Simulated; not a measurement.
# Cd2Hf, PBEsol: a self-consistent calculation at fixed positions

Program: an electronic-structure code (development build), plane waves with its own PAW datasets. The cell is a known structure type with other elements put in, at an estimated volume. It was generated, and needn't be a real material.

## Input

Lengths are in Å, energies in eV and positions fractional. Keys for the starting density, mixing and convergence are left out.

```yaml
crystal:
  lattice:
    - [0.0, 3.864834, 0.0]
    - [3.864834, 0.0, 0.0]
    - [1.932417, 1.932417, -4.861619]
  atoms:
    - { symbol: Cd, position: [0.333, 0.333, 0.334] }
    - { symbol: Cd, position: [0.667, 0.667, 0.666] }
    - { symbol: Hf, position: [0.0, 0.0, 0.0] }
kpoints:
  mp_grid: { grid: [5, 5, 4], shift: [0.0, 0.0, 0.5] }
magnetization:
  spin_polarized: false
scf:
  occupations: { method: fermi_dirac }
  lower_state_search: "off"
hamiltonian:
  pseudopotentials: { kind: paw }
  xc: pbesol
basis:
  ecutwfc: 420
```

## Result

- Free energy: -31965.0900 eV per cell, -10655.0300 eV per atom (its zero depends on the PAW datasets)
- Energy extrapolated to zero smearing: -31965.0356 eV per cell
- Valence electrons: 66
- k-points at the start of the run: 30
- Spin: not polarised

Electrons near each atom are the smooth valence density's integral over a sphere (radii in Å: Cd 1.40, Hf 1.40). The spheres may overlap, only waves up to 11 Å⁻¹ are summed, and the values aren't ionic charges.

| Atom | Electrons |
|---|---|
| Cd 1 | 18.75 |
| Cd 2 | 18.75 |
| Hf 3 | 23.68 |

Long-wave Fourier components of the smooth valence density, as its integral over the cell times exp(-iG·r), in electrons:

| h k l | d, Å | Re | Im |
|---|---|---|---|
| 0 0 1 | 4.862 | 4.71 | 0.00 |
| 0 1 0 | 3.591 | 4.25 | 0.00 |
| 0 1 1 | 3.591 | 4.25 | 0.00 |
| 1 0 0 | 3.591 | 4.25 | 0.00 |
| 1 0 1 | 3.591 | 4.25 | 0.00 |
| 1 1 1 | 2.733 | 41.2 | 0.00 |
| 1 -1 0 | 2.733 | 41.2 | 0.00 |
| 0 1 2 | 2.483 | 38.2 | 0.00 |
| 0 1 -1 | 2.483 | 38.2 | 0.00 |
| 1 0 2 | 2.483 | 38.2 | 0.00 |
| 1 0 -1 | 2.483 | 38.2 | 0.00 |
| 0 0 2 | 2.431 | 3.59 | 0.00 |
| 1 1 0 | 2.382 | 3.30 | 0.00 |
| 1 1 2 | 2.382 | 3.30 | 0.00 |

This state isn't known to be the ground state.
